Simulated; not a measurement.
# O4Dy2Li2, PBE: a self-consistent calculation at fixed positions

Program: an electronic-structure code (development build), plane waves with its own PAW datasets. The cell is a known structure type with other elements put in, at an estimated volume. It was generated, and needn't be a real material. It carries a charge of +1 e.

## Input

Lengths are in Å, energies in eV and positions fractional. Keys for the starting density, mixing and convergence are left out.

```yaml
crystal:
  lattice:
    - [0.0, 4.43515495, 0.0]
    - [4.43515495, 0.0, 0.0]
    - [2.21757798, 2.21757798, -5.00502516]
  atoms:
    - { symbol: O, position: [0.219, 0.219, 0.562] }
    - { symbol: O, position: [0.969, 0.469, 0.062] }
    - { symbol: O, position: [0.531, 0.031, 0.938] }
    - { symbol: O, position: [0.781, 0.781, 0.438] }
    - { symbol: Dy, position: [0.0, 0.0, 0.0] }
    - { symbol: Dy, position: [0.75, 0.25, 0.5] }
    - { symbol: Li, position: [0.5, 0.5, 0.0] }
    - { symbol: Li, position: [0.25, 0.75, 0.5] }
kpoints:
  mp_grid: { grid: [5, 5, 4], shift: [0.0, 0.0, 0.5] }
magnetization:
  spin_polarized: true
scf:
  occupations: { method: fermi_dirac }
hamiltonian:
  pseudopotentials: { kind: paw }
  xc: pbe
total_charge: 1
basis:
  ecutwfc: 420
```

## Result

- Free energy: -23912.3851 eV per cell, -2989.0481 eV per atom (its zero depends on the PAW datasets)
- Energy extrapolated to zero smearing: -23912.2717 eV per cell
- Valence electrons: 69
- k-points at the start of the run: 50 (the crystal's symmetry wasn't imposed)
- Spin: collinear
- Total spin moment of the cell: about 0.0 μB

Electrons near each atom are the smooth valence density's integral over a sphere (radii in Å: O 0.95, Dy 1.40, Li 1.40). The spheres may overlap, only waves up to 11 Å⁻¹ are summed, and the values aren't ionic charges. The spin moments are the program's own, from other spheres that don't overlap.

| Atom | Electrons | Spin moment, μB |
|---|---|---|
| O 1 | 5.67 | 0.02 |
| O 2 | 5.67 | -0.02 |
| O 3 | 5.67 | -0.02 |
| O 4 | 5.67 | 0.02 |
| Dy 5 | 17.98 | -5.07 |
| Dy 6 | 17.98 | 5.07 |
| Li 7 | 2.73 | 0.00 |
| Li 8 | 2.73 | 0.00 |

Long-wave Fourier components of the smooth valence density, as the integral over the cell of the density times exp(-iG·r), in electrons:

| h k l | d, Å | Re | Im |
|---|---|---|---|
| 0 1 1 | 4.055 | 14.8 | 14.8 |
| 1 0 1 | 4.055 | 14.8 | -14.8 |
| 0 1 0 | 4.055 | 14.8 | -14.8 |
| 1 0 0 | 4.055 | 14.8 | 14.8 |
| 0 1 2 | 2.666 | 5.02 | -5.02 |
| 1 0 2 | 2.666 | 5.02 | 5.02 |
| 0 1 -1 | 2.666 | 5.02 | 5.02 |
| 1 0 -1 | 2.666 | 5.02 | -5.02 |
| 1 1 2 | 2.658 | 10.9 | 0.00 |
| 1 -1 1 | 2.658 | 10.9 | 0.00 |
| 1 -1 -1 | 2.658 | 10.9 | 0.00 |
| 1 1 0 | 2.658 | 10.9 | 0.00 |
| 0 0 2 | 2.502 | 36.2 | 0.00 |
| 0 2 1 | 2.218 | 36.2 | 0.00 |

This state isn't known to be the ground state. An open f shell has many self-consistent states, and a run often ends in a higher one.
